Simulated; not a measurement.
# EuRbO2, PBE: a self-consistent calculation at fixed positions

Program: an electronic-structure code (development build), plane waves with its own PAW datasets. The cell is strained, with displaced atoms. It was generated, and needn't be a real material.

## Input

Lengths are in Å, energies in eV and positions fractional. Keys for the starting density, mixing and convergence are left out.

```yaml
crystal:
  lattice:
    - [3.431419, -0.016983, 0.008038]
    - [-1.730417, 2.963458, -0.004529]
    - [-1.705962, 0.992408, 6.391266]
  atoms:
    - { symbol: Eu, position: [0.498524, 0.463268, 0.505218] }
    - { symbol: Rb, position: [0.006695, 0.017456, 0.013699] }
    - { symbol: O, position: [0.238035, 0.791337, 0.659061] }
    - { symbol: O, position: [0.774176, 0.219725, 0.337877] }
kpoints:
  mp_grid: { grid: [6, 6, 3], shift: [0.5, 0.5, 0.0] }
magnetization:
  spin_polarized: false
scf:
  occupations: { method: fermi_dirac }
  lower_state_search: "off"
hamiltonian:
  pseudopotentials: { kind: paw }
  xc: pbe
basis:
  ecutwfc: 420
```

## Result

- Free energy: -13166.5458 eV per cell, -3291.6365 eV per atom (its zero depends on the PAW datasets)
- Energy extrapolated to zero smearing: -13166.2130 eV per cell
- Valence electrons: 38
- k-points at the start of the run: 54
- Spin: not polarised

Electrons near each atom are the smooth valence density's integral over a sphere (radii in Å: Eu 1.40, Rb 1.40, O 0.95). The spheres may overlap, only waves up to 11 Å⁻¹ are summed, and the values aren't ionic charges.

| Atom | Electrons |
|---|---|
| Eu 1 | 15.24 |
| Rb 2 | 7.54 |
| O 3 | 5.73 |
| O 4 | 5.71 |

Long-wave Fourier components of the smooth valence density, as its integral over the cell times exp(-iG·r), in electrons:

| h k l | d, Å | Re | Im |
|---|---|---|---|
| 0 0 1 | 6.395 | -13.5 | -0.22 |
| 0 0 2 | 3.198 | 10.4 | -1.51 |
| 1 -1 -1 | 2.943 | -3.27 | 2.36 |
| 1 0 0 | 2.922 | -4.35 | -0.29 |
| 0 1 0 | 2.921 | -3.13 | -2.66 |
| 1 -1 0 | 2.849 | 4.52 | -1.72 |
| 0 1 1 | 2.824 | 4.43 | 1.26 |
| 1 0 -1 | 2.821 | 5.03 | 0.92 |
| 1 -1 -2 | 2.527 | 16.8 | -0.62 |
| 1 0 1 | 2.520 | 17.5 | -0.78 |
| 0 1 -1 | 2.516 | 16.6 | 1.75 |
| 1 -1 1 | 2.358 | 1.37 | 1.87 |
| 0 1 2 | 2.341 | 1.09 | -2.06 |
| 1 0 -2 | 2.337 | 1.56 | -0.56 |

This state isn't known to be the ground state.
